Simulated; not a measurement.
# Sr4N8Pb2, PBE: a self-consistent calculation at fixed positions

Program: an electronic-structure code (development build), plane waves with its own PAW datasets. The cell is a slab in vacuum. It was generated, and needn't be a real material.

## Input

Lengths are in Å, energies in eV and positions fractional. Keys for the starting density, mixing and convergence are left out.

```yaml
crystal:
  lattice:
    - [3.505352, 0.0, 0.0]
    - [-0.037495, 6.136301, 0.0]
    - [0.0, 0.0, 21.096363]
  atoms:
    - { symbol: Sr, position: [0.495528, 0.08335, 0.037619] }
    - { symbol: Sr, position: [0.510875, 0.920054, 0.20517] }
    - { symbol: Sr, position: [0.538751, 0.569384, 0.449682] }
    - { symbol: Sr, position: [0.528602, 0.407471, 0.274594] }
    - { symbol: "N", position: [0.980919, 0.350163, 0.030552] }
    - { symbol: "N", position: [0.020975, 0.648855, 0.213468] }
    - { symbol: "N", position: [0.031016, 0.831512, 0.451711] }
    - { symbol: "N", position: [0.044978, 0.144353, 0.272787] }
    - { symbol: "N", position: [0.520794, 0.203436, 0.388716] }
    - { symbol: "N", position: [0.519822, 0.779997, 0.338789] }
    - { symbol: "N", position: [0.466438, 0.717827, 0.093774] }
    - { symbol: "N", position: [0.522488, 0.259827, 0.145721] }
    - { symbol: Pb, position: [0.020407, 0.988013, 0.364572] }
    - { symbol: Pb, position: [0.003414, 0.504721, 0.121674] }
kpoints:
  mp_grid: { grid: [5, 3, 1], shift: [0.0, 0.5, 0.0] }
magnetization:
  spin_polarized: false
scf:
  occupations: { method: fermi_dirac }
  lower_state_search: "off"
hamiltonian:
  pseudopotentials: { kind: paw }
  xc: pbe
basis:
  ecutwfc: 420
```

## Result

- Free energy: -41047.2076 eV per cell, -2931.9434 eV per atom (its zero depends on the PAW datasets)
- Energy extrapolated to zero smearing: -41046.8069 eV per cell
- Valence electrons: 108
- k-points at the start of the run: 8
- Spin: not polarised

Electrons near each atom are the smooth valence density's integral over a sphere (radii in Å: Sr 1.40, N 1.02, Pb 1.40). The spheres may overlap, only waves up to 11 Å⁻¹ are summed, and the values aren't ionic charges.

| Atom | Electrons |
|---|---|
| Sr 1 | 8.22 |
| Sr 2 | 8.28 |
| Sr 3 | 8.21 |
| Sr 4 | 8.26 |
| N 5 | 4.59 |
| N 6 | 4.70 |
| N 7 | 4.66 |
| N 8 | 4.69 |
| N 9 | 4.59 |
| N 10 | 4.61 |
| N 11 | 4.61 |
| N 12 | 4.60 |
| Pb 13 | 12.38 |
| Pb 14 | 12.29 |

Long-wave Fourier components of the smooth valence density, as its integral over the cell times exp(-iG·r), in electrons:

| h k l | d, Å | Re | Im |
|---|---|---|---|
| 0 0 1 | 21.096 | 3.59 | -70.8 |
| 0 0 2 | 10.548 | -3.38 | -0.83 |
| 0 0 3 | 7.032 | 2.84 | -24.6 |
| 0 1 0 | 6.136 | 0.63 | 0.49 |
| 0 1 1 | 5.892 | -7.68 | -11.2 |
| 0 1 -1 | 5.892 | -9.16 | -8.50 |
| 0 1 2 | 5.304 | -4.36 | 17.0 |
| 0 1 -2 | 5.304 | -0.65 | -16.6 |
| 0 0 4 | 5.274 | -8.25 | -0.96 |
| 0 1 3 | 4.623 | 20.0 | -9.85 |
| 0 1 -3 | 4.623 | 14.3 | -13.7 |
| 0 0 5 | 4.219 | 2.27 | -7.48 |
| 0 1 4 | 4.000 | -11.5 | -6.49 |
| 0 1 -4 | 4.000 | 8.99 | -0.26 |

This state isn't known to be the ground state.
